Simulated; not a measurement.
# Hg2Cl8PdRb2, a composed functional: a self-consistent calculation at fixed positions

Program: an electronic-structure code (development build), plane waves with its own PAW datasets. The cell is strained, with displaced atoms. It was generated, and needn't be a real material.

## Input

Lengths are in Å, energies in eV and positions fractional. Keys for the starting density, mixing and convergence are left out.

```yaml
crystal:
  lattice:
    - [5.505046, 3.308709, -0.055942]
    - [5.657511, -3.564686, 0.042973]
    - [3.283734, 0.059025, -8.962196]
  atoms:
    - { symbol: Hg, position: [0.101906, 0.13937, 0.609892] }
    - { symbol: Hg, position: [0.824178, 0.896952, 0.415495] }
    - { symbol: Cl, position: [0.896809, 0.92401, 0.688472] }
    - { symbol: Cl, position: [0.113386, 0.042569, 0.282775] }
    - { symbol: Cl, position: [0.837238, 0.381046, 0.865177] }
    - { symbol: Cl, position: [0.645335, 0.081408, 0.133761] }
    - { symbol: Cl, position: [0.096886, 0.666997, 0.102637] }
    - { symbol: Cl, position: [0.384425, 0.866425, 0.873453] }
    - { symbol: Pd, position: [0.994198, 0.01819, 0.980512] }
    - { symbol: Rb, position: [0.365036, 0.41221, 0.812587] }
    - { symbol: Rb, position: [0.611869, 0.651628, 0.149706] }
    - { symbol: Cl, position: [0.404092, 0.332829, 0.501726] }
    - { symbol: Cl, position: [0.623254, 0.634064, 0.505688] }
kpoints:
  mp_grid: { grid: [3, 3, 2], shift: [0.5, 0.0, 0.0] }
magnetization:
  spin_polarized: false
scf:
  occupations: { method: fermi_dirac, width: 0.0375 }
  lower_state_search: "off"
hamiltonian:
  pseudopotentials: { kind: paw }
  xc: { exchange: r2scan, correlation: pbesol }
total_charge: 2
basis:
  ecutwfc: 500
```

## Result

- Free energy: -49961.4882 eV per cell, -3843.1914 eV per atom (its zero depends on the PAW datasets)
- Energy extrapolated to zero smearing: -49961.4394 eV per cell
- Valence electrons: 130
- k-points at the start of the run: 10
- Spin: not polarised

Electrons near each atom are the smooth valence density's integral over a sphere (radii in Å: Hg 1.40, Cl 1.28, Pd 1.40, Rb 1.40). The spheres may overlap, only waves up to 11 Å⁻¹ are summed, and the values aren't ionic charges.

| Atom | Electrons |
|---|---|
| Hg 1 | 18.44 |
| Hg 2 | 18.38 |
| Cl 3 | 6.25 |
| Cl 4 | 6.15 |
| Cl 5 | 6.24 |
| Cl 6 | 6.23 |
| Cl 7 | 6.24 |
| Cl 8 | 6.19 |
| Pd 9 | 17.49 |
| Rb 10 | 7.46 |
| Rb 11 | 7.48 |
| Cl 12 | 6.09 |
| Cl 13 | 6.12 |

Long-wave Fourier components of the smooth valence density, as its integral over the cell times exp(-iG·r), in electrons:

| h k l | d, Å | Re | Im |
|---|---|---|---|
| 0 0 1 | 8.956 | -4.41 | 6.11 |
| 0 1 0 | 5.884 | 36.1 | 0.43 |
| 1 0 0 | 5.607 | 26.9 | 7.68 |
| 1 1 1 | 5.405 | 31.1 | 1.54 |
| 0 1 1 | 5.351 | 13.4 | 0.37 |
| 1 0 1 | 5.275 | 15.7 | 1.10 |
| 1 1 0 | 5.233 | 19.2 | -1.12 |
| 0 1 -1 | 4.575 | -21.5 | 6.62 |
| 0 0 2 | 4.478 | 20.4 | -1.49 |
| 1 0 -1 | 4.360 | -14.4 | -9.03 |
| 1 1 2 | 4.193 | -6.64 | 5.41 |
| 1 1 -1 | 3.961 | 2.19 | -8.71 |
| 1 0 2 | 3.922 | 0.18 | 3.07 |
| 0 1 2 | 3.895 | 2.95 | 3.21 |

This state isn't known to be the ground state.
